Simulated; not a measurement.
# ZrInAu2, a composed functional: a self-consistent calculation at fixed positions

Program: an electronic-structure code (development build), plane waves with its own PAW datasets. The cell is strained, with displaced atoms. It was generated, and needn't be a real material.

## Input

Lengths are in Å, energies in eV and positions fractional. Keys for the starting density, mixing and convergence are left out.

```yaml
crystal:
  lattice:
    - [0.000579, 3.454349, 3.443364]
    - [3.455278, 0.014902, 3.429042]
    - [3.460444, 3.445193, 0.009736]
  atoms:
    - { symbol: Zr, position: [0.475288, 0.45286, 0.541935] }
    - { symbol: In, position: [0.980451, 0.978296, 0.041286] }
    - { symbol: Au, position: [0.267998, 0.240361, 0.218236] }
    - { symbol: Au, position: [0.704267, 0.672455, 0.76299] }
kpoints:
  mp_grid: { grid: [3, 3, 3], shift: [0, 0, 0] }
magnetization:
  spin_polarized: false
scf:
  occupations: { method: fermi_dirac }
hamiltonian:
  pseudopotentials: { kind: paw }
  xc:
    exchange: pbe
    correlation: pbe
    exx: { coeff: 0.217, omega: 0.112 }
basis:
  ecutwfc: 420
```

## Result

The hybrid ran on the mesh above. Its free energy and density were then corrected to a 5×5×5 mesh, by adding the change that a PBE run showed between the two meshes.

- Free energy: -36092.2839 eV per cell, -9023.0710 eV per atom (its zero depends on the PAW datasets)
- Valence electrons: 63
- k-points at the start of the run: 14
- Spin: not polarised

Electrons near each atom are the smooth valence density's integral over a sphere (radii in Å: Zr 1.40, In 1.40, Au 1.40). The spheres may overlap, only waves up to 11 Å⁻¹ are summed, and the values aren't ionic charges.

| Atom | Electrons |
|---|---|
| Zr 1 | 9.86 |
| In 2 | 11.48 |
| Au 3 | 17.96 |
| Au 4 | 17.97 |

Long-wave Fourier components of the smooth valence density, as its integral over the cell times exp(-iG·r), in electrons:

| h k l | d, Å | Re | Im |
|---|---|---|---|
| 1 1 1 | 3.986 | 8.79 | 1.73 |
| 1 0 0 | 3.985 | -4.01 | -0.55 |
| 0 0 1 | 3.971 | 5.59 | -0.12 |
| 0 1 0 | 3.963 | -3.93 | -2.61 |
| 0 1 1 | 3.458 | -9.58 | -9.42 |
| 1 0 1 | 3.442 | -10.8 | -5.72 |
| 1 1 0 | 3.431 | -8.23 | -3.36 |
| 1 1 2 | 2.442 | 26.8 | 6.73 |
| 2 1 1 | 2.439 | 24.8 | 10.4 |
| 1 -1 0 | 2.437 | 29.0 | -4.20 |
| 1 0 -1 | 2.437 | 27.4 | 4.54 |
| 1 2 1 | 2.434 | 22.6 | 13.5 |
| 0 1 -1 | 2.422 | 26.3 | 8.36 |
| 1 2 2 | 2.084 | -1.99 | -4.84 |

This state isn't known to be the ground state.
